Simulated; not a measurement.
# Bi4Cr2Au2, PBE: a self-consistent calculation at fixed positions

Program: an electronic-structure code (development build), plane waves with its own PAW datasets. The cell is a known structure type with other elements put in, then strained and with its atoms displaced. It was generated, and needn't be a real material.

## Input

Lengths are in Å, energies in eV and positions fractional. Keys for the starting density, mixing and convergence are left out.

```yaml
crystal:
  lattice:
    - [4.24863, 0.039324, 0.013479]
    - [0.039324, 4.258692, 0.003622]
    - [0.028943, 0.007777, 9.49668]
  atoms:
    - { symbol: Bi, position: [0.216174, 0.259447, 0.817618] }
    - { symbol: Bi, position: [0.720694, 0.764198, 0.175265] }
    - { symbol: Cr, position: [0.72094, 0.72506, 0.733381] }
    - { symbol: Cr, position: [0.134873, 0.220851, 0.25532] }
    - { symbol: Bi, position: [0.714766, 0.255306, 0.530293] }
    - { symbol: Bi, position: [0.317071, 0.772878, 0.521711] }
    - { symbol: Au, position: [0.772765, 0.288217, 0.999523] }
    - { symbol: Au, position: [0.254316, 0.779506, 0.9929] }
kpoints:
  mp_grid: { grid: [4, 4, 2], shift: [0.0, 0.0, 0.0] }
magnetization:
  spin_polarized: false
scf:
  occupations: { method: fermi_dirac }
  lower_state_search: "off"
hamiltonian:
  pseudopotentials: { kind: paw }
  xc: pbe
basis:
  ecutwfc: 420
```

## Result

- Free energy: -82631.7859 eV per cell, -10328.9732 eV per atom (its zero depends on the PAW datasets)
- Energy extrapolated to zero smearing: -82631.5294 eV per cell
- Valence electrons: 126
- k-points at the start of the run: 20
- Spin: not polarised

Electrons near each atom are the smooth valence density's integral over a sphere (radii in Å: Bi 1.40, Cr 1.40, Au 1.40). The spheres may overlap, only waves up to 11 Å⁻¹ are summed, and the values aren't ionic charges.

| Atom | Electrons |
|---|---|
| Bi 1 | 13.06 |
| Bi 2 | 13.04 |
| Cr 3 | 13.16 |
| Cr 4 | 12.92 |
| Bi 5 | 13.07 |
| Bi 6 | 13.07 |
| Au 7 | 18.09 |
| Au 8 | 18.06 |

Long-wave Fourier components of the smooth valence density, as its integral over the cell times exp(-iG·r), in electrons:

| h k l | d, Å | Re | Im |
|---|---|---|---|
| 0 0 1 | 9.496 | 18.8 | 5.59 |
| 0 0 2 | 4.748 | 14.9 | -8.07 |
| 0 1 0 | 4.258 | 0.98 | 0.15 |
| 1 0 0 | 4.248 | 0.80 | 3.29 |
| 0 1 1 | 3.888 | -5.00 | -5.06 |
| 1 0 1 | 3.887 | 6.68 | -7.77 |
| 0 1 -1 | 3.883 | 1.87 | 4.56 |
| 1 0 -1 | 3.869 | 8.90 | 5.51 |
| 1 0 2 | 3.176 | 8.72 | 3.50 |
| 0 1 2 | 3.173 | 13.6 | 0.45 |
| 0 1 -2 | 3.168 | -13.9 | 1.57 |
| 0 0 3 | 3.166 | -2.39 | 8.88 |
| 1 0 -2 | 3.156 | -25.7 | -6.38 |
| 1 1 0 | 3.036 | 6.71 | -22.4 |

This state isn't known to be the ground state.
